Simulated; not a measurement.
# WSr2N6Co, a composed functional: a self-consistent calculation at fixed positions

Program: an electronic-structure code (development build), plane waves with its own PAW datasets. The cell is a known structure type with other elements put in, then strained and with its atoms displaced. It was generated, and needn't be a real material.

## Input

Lengths are in Å, energies in eV and positions fractional. Keys for the starting density, mixing and convergence are left out.

```yaml
crystal:
  lattice:
    - [-0.076293, 3.949588, 4.044394]
    - [4.019322, -0.010287, 3.978388]
    - [4.011774, 3.876034, -0.002739]
  atoms:
    - { symbol: W, position: [0.998293, 0.012828, 0.993229] }
    - { symbol: Sr, position: [0.232664, 0.259239, 0.261686] }
    - { symbol: Sr, position: [0.744164, 0.751816, 0.760366] }
    - { symbol: "N", position: [0.741061, 0.247252, 0.259374] }
    - { symbol: "N", position: [0.2507, 0.742239, 0.258599] }
    - { symbol: "N", position: [0.241482, 0.769178, 0.745765] }
    - { symbol: "N", position: [0.75272, 0.247857, 0.760965] }
    - { symbol: "N", position: [0.27723, 0.235178, 0.737627] }
    - { symbol: "N", position: [0.740152, 0.756907, 0.278424] }
    - { symbol: Co, position: [0.495227, 0.508152, 0.487077] }
kpoints:
  mp_grid: { grid: [4, 4, 4], shift: [0.0, 0.5, 0.5] }
magnetization:
  spin_polarized: false
scf:
  occupations: { method: fermi_dirac, width: 0.0119 }
  lower_state_search: "off"
hamiltonian:
  pseudopotentials: { kind: paw }
  xc: { exchange: rpbe, correlation: lyp }
total_charge: -1
basis:
  ecutwfc: 420
```

## Result

- Free energy: -24920.3625 eV per cell, -2492.0362 eV per atom (its zero depends on the PAW datasets)
- Energy extrapolated to zero smearing: -24920.3587 eV per cell
- Valence electrons: 82
- k-points at the start of the run: 32
- Spin: not polarised

Electrons near each atom are the smooth valence density's integral over a sphere (radii in Å: W 1.40, Sr 1.40, N 1.02, Co 1.39). The spheres may overlap, only waves up to 11 Å⁻¹ are summed, and the values aren't ionic charges.

| Atom | Electrons |
|---|---|
| W 1 | 13.31 |
| Sr 2 | 8.14 |
| Sr 3 | 8.15 |
| N 4 | 4.83 |
| N 5 | 4.88 |
| N 6 | 4.83 |
| N 7 | 4.94 |
| N 8 | 4.84 |
| N 9 | 4.80 |
| Co 10 | 17.48 |

Long-wave Fourier components of the smooth valence density, as its integral over the cell times exp(-iG·r), in electrons:

| h k l | d, Å | Re | Im |
|---|---|---|---|
| 1 0 0 | 4.694 | -4.82 | -0.23 |
| 0 1 0 | 4.593 | -3.70 | -0.09 |
| 0 0 1 | 4.579 | -5.84 | -0.66 |
| 1 1 1 | 4.578 | -3.30 | -1.20 |
| 0 1 1 | 4.053 | 19.2 | 1.47 |
| 1 1 0 | 4.012 | 19.2 | -1.00 |
| 1 0 1 | 3.917 | 19.0 | 2.05 |
| 1 0 -1 | 2.875 | 21.3 | 0.28 |
| 1 -1 0 | 2.846 | 20.8 | 1.62 |
| 1 2 1 | 2.828 | 20.9 | -0.48 |
| 2 1 1 | 2.825 | 20.8 | 2.86 |
| 1 1 2 | 2.788 | 20.2 | 1.00 |
| 0 1 -1 | 2.781 | 20.3 | -3.46 |
| 1 -1 -1 | 2.463 | -8.00 | 0.24 |

This state isn't known to be the ground state.
